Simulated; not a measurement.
# TlRb2F6Sb, r2SCAN: a self-consistent calculation at fixed positions

Program: an electronic-structure code (development build), plane waves with its own PAW datasets. The cell is a known structure type with other elements put in, at an estimated volume. It was generated, and needn't be a real material.

## Input

Lengths are in Å, energies in eV and positions fractional. Keys for the starting density, mixing and convergence are left out.

```yaml
crystal:
  lattice:
    - [0.0, 4.857832, 4.857832]
    - [4.857832, 0.0, 4.857832]
    - [4.857832, 4.857832, 0.0]
  atoms:
    - { symbol: Tl, position: [0.5, 0.5, 0.5] }
    - { symbol: Rb, position: [0.25, 0.25, 0.25] }
    - { symbol: Rb, position: [0.75, 0.75, 0.75] }
    - { symbol: F, position: [0.77, 0.23, 0.23] }
    - { symbol: F, position: [0.23, 0.77, 0.23] }
    - { symbol: F, position: [0.23, 0.77, 0.77] }
    - { symbol: F, position: [0.77, 0.23, 0.77] }
    - { symbol: F, position: [0.23, 0.23, 0.77] }
    - { symbol: F, position: [0.77, 0.77, 0.23] }
    - { symbol: Sb, position: [0.0, 0.0, 0.0] }
kpoints:
  mp_grid: { grid: [3, 3, 3], shift: [0.0, 0.0, 0.0] }
magnetization:
  spin_polarized: false
scf:
  occupations: { method: fermi_dirac }
  lower_state_search: "off"
hamiltonian:
  pseudopotentials: { kind: paw }
  xc: r2scan
basis:
  ecutwfc: 500
```

## Result

- Free energy: -29379.6280 eV per cell, -2937.9628 eV per atom (its zero depends on the PAW datasets)
- Energy extrapolated to zero smearing: -29379.6280 eV per cell
- Valence electrons: 88
- k-points at the start of the run: 4
- Spin: not polarised

Electrons near each atom are the smooth valence density's integral over a sphere (radii in Å: Tl 1.40, Rb 1.40, F 0.96, Sb 1.40). The spheres may overlap, only waves up to 11 Å⁻¹ are summed, and the values aren't ionic charges.

| Atom | Electrons |
|---|---|
| Tl 1 | 11.17 |
| Rb 2 | 7.42 |
| Rb 3 | 7.42 |
| F 4 | 6.69 |
| F 5 | 6.69 |
| F 6 | 6.69 |
| F 7 | 6.69 |
| F 8 | 6.69 |
| F 9 | 6.69 |
| Sb 10 | 12.78 |

Long-wave Fourier components of the smooth valence density, as its integral over the cell times exp(-iG·r), in electrons:

| h k l | d, Å | Re | Im |
|---|---|---|---|
| 0 0 1 | 5.609 | 6.69 | 0.00 |
| 0 1 0 | 5.609 | 6.69 | 0.00 |
| 1 0 0 | 5.609 | 6.69 | 0.00 |
| 1 1 1 | 5.609 | 6.69 | 0.00 |
| 0 1 1 | 4.858 | 22.3 | 0.00 |
| 1 0 1 | 4.858 | 22.3 | 0.00 |
| 1 1 0 | 4.858 | 22.3 | 0.00 |
| 0 1 -1 | 3.435 | 16.1 | 0.00 |
| 1 0 -1 | 3.435 | 16.1 | 0.00 |
| 1 1 2 | 3.435 | 16.1 | 0.00 |
| 1 2 1 | 3.435 | 16.1 | 0.00 |
| 1 -1 0 | 3.435 | 16.1 | 0.00 |
| 2 1 1 | 3.435 | 16.1 | 0.00 |
| 0 1 2 | 2.929 | 0.50 | 0.00 |

This state isn't known to be the ground state.
